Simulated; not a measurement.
# B6Pu, PBE +U: a self-consistent calculation at fixed positions

Program: an electronic-structure code (development build), plane waves with its own PAW datasets. The cell matches entry 2310112 of the Crystallography Open Database, at 1.040 times its volume per atom.

## Input

Lengths are in Å, energies in eV and positions fractional. Keys for the starting density, mixing and convergence are left out.

```yaml
crystal:
  lattice:
    - [4.19455435, 0.0, 0.0]
    - [0.0, 4.19455435, 0.0]
    - [0.0, 0.0, 4.19455435]
  atoms:
    - { symbol: B, position: [0.207, 0.5, 0.5], spin: 0.0 }
    - { symbol: B, position: [0.5, 0.207, 0.5], spin: 0.0 }
    - { symbol: B, position: [0.793, 0.5, 0.5], spin: 0.0 }
    - { symbol: B, position: [0.5, 0.793, 0.5], spin: 0.0 }
    - { symbol: B, position: [0.5, 0.5, 0.207], spin: 0.0 }
    - { symbol: B, position: [0.5, 0.5, 0.793], spin: 0.0 }
    - { symbol: Pu, position: [0.0, 0.0, 0.0], spin: 5.0 }
kpoints:
  mp_grid: { grid: [4, 4, 4], shift: [0.5, 0.5, 0.5] }
magnetization:
  spin_polarized: true
scf:
  occupations: { method: fermi_dirac }
hamiltonian:
  pseudopotentials: { kind: paw }
  xc: pbe
  hubbard:
    projectors: all-electron-ortho-atomic
    sites: [{ species: Pu, l: f, u_eff: 4.58 }]
basis:
  ecutwfc: 420
```

## Result

- Free energy: -16008.5979 eV per cell, -2286.9426 eV per atom (its zero depends on the PAW datasets)
- Energy extrapolated to zero smearing: -16008.5922 eV per cell
- Valence electrons: 34
- k-points at the start of the run: 4
- Spin: collinear
- Total spin moment of the cell: about 6.0 μB

Electrons near each atom are the smooth valence density's integral over a sphere (radii in Å: B 1.15, Pu 1.40). The spheres may overlap, only waves up to 11 Å⁻¹ are summed, and the values aren't ionic charges. The spin moments are the program's own, from other spheres that don't overlap.

| Atom | Electrons | Spin moment, μB |
|---|---|---|
| B 1 | 3.57 | 0.00 |
| B 2 | 3.57 | 0.00 |
| B 3 | 3.57 | 0.00 |
| B 4 | 3.57 | 0.00 |
| B 5 | 3.57 | 0.00 |
| B 6 | 3.57 | 0.00 |
| Pu 7 | 13.34 | 5.49 |

Eigenvalues of the Hubbard occupation matrices (spin up; spin down):

- Pu 7 5f: 0.02 0.94 0.94 0.94 0.96 0.96 0.96; 0.00 0.00 0.00 0.01 0.01 0.01 0.01

Long-wave Fourier components of the smooth valence density, as the integral over the cell of the density times exp(-iG·r), in electrons:

| h k l | d, Å | Re | Im |
|---|---|---|---|
| 0 0 1 | 4.195 | 3.41 | 0.00 |
| 0 1 0 | 4.195 | 3.41 | 0.00 |
| 1 0 0 | 4.195 | 3.41 | 0.00 |
| 0 1 1 | 2.966 | 8.81 | 0.00 |
| 0 1 -1 | 2.966 | 8.81 | 0.00 |
| 1 0 1 | 2.966 | 8.81 | 0.00 |
| 1 0 -1 | 2.966 | 8.81 | 0.00 |
| 1 1 0 | 2.966 | 8.81 | 0.00 |
| 1 -1 0 | 2.966 | 8.81 | 0.00 |
| 1 1 1 | 2.422 | 7.12 | 0.00 |
| 1 1 -1 | 2.422 | 7.12 | 0.00 |
| 1 -1 1 | 2.422 | 7.12 | 0.00 |
| 1 -1 -1 | 2.422 | 7.12 | 0.00 |
| 0 0 2 | 2.097 | 5.62 | 0.00 |

This state isn't known to be the ground state. An open f shell has many self-consistent states, and a run often ends in a higher one.
